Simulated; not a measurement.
# Mg2Ge, PBE: a self-consistent calculation at fixed positions

Program: an electronic-structure code (development build), plane waves with its own PAW datasets. The cell is a known structure type with other elements put in, then strained and with its atoms displaced. It was generated, and needn't be a real material.

## Input

Lengths are in Å, energies in eV and positions fractional. Keys for the starting density, mixing and convergence are left out.

```yaml
crystal:
  lattice:
    - [0.003427, 3.240271, 3.203279]
    - [3.258449, -0.036287, 3.242993]
    - [3.238779, 3.260315, -0.016617]
  atoms:
    - { symbol: Mg, position: [0.276414, 0.235243, 0.246754] }
    - { symbol: Mg, position: [0.745042, 0.749844, 0.741037] }
    - { symbol: Ge, position: [0.982204, 0.009828, 0.99154] }
kpoints:
  mp_grid: { grid: [5, 5, 5], shift: [0.0, 0.5, 0.5] }
magnetization:
  spin_polarized: false
scf:
  occupations: { method: fermi_dirac }
  lower_state_search: "off"
hamiltonian:
  pseudopotentials: { kind: paw }
  xc: pbe
basis:
  ecutwfc: 420
```

## Result

- Free energy: -8143.3651 eV per cell, -2714.4550 eV per atom (its zero depends on the PAW datasets)
- Energy extrapolated to zero smearing: -8143.3628 eV per cell
- Valence electrons: 34
- k-points at the start of the run: 63
- Spin: not polarised

Electrons near each atom are the smooth valence density's integral over a sphere (radii in Å: Mg 1.40, Ge 1.40). The spheres may overlap, only waves up to 11 Å⁻¹ are summed, and the values aren't ionic charges.

| Atom | Electrons |
|---|---|
| Mg 1 | 8.89 |
| Mg 2 | 8.87 |
| Ge 3 | 12.97 |

Long-wave Fourier components of the smooth valence density, as its integral over the cell times exp(-iG·r), in electrons:

| h k l | d, Å | Re | Im |
|---|---|---|---|
| 0 1 0 | 3.788 | 11.7 | -0.65 |
| 0 0 1 | 3.758 | 10.7 | 0.57 |
| 1 1 1 | 3.732 | 11.9 | 1.15 |
| 1 0 0 | 3.727 | 9.32 | 1.34 |
| 1 0 1 | 3.268 | -4.46 | 2.12 |
| 0 1 1 | 3.247 | -4.38 | -1.34 |
| 1 1 0 | 3.231 | -4.42 | 0.81 |
| 0 1 -1 | 2.318 | 20.5 | -0.82 |
| 1 -1 0 | 2.309 | 20.2 | -0.02 |
| 1 2 1 | 2.298 | 20.5 | 1.14 |
| 1 1 2 | 2.298 | 20.3 | 1.95 |
| 1 0 -1 | 2.282 | 20.3 | -0.84 |
| 2 1 1 | 2.278 | 20.0 | 1.09 |
| 1 -1 1 | 1.981 | 5.08 | 1.76 |

This state isn't known to be the ground state.
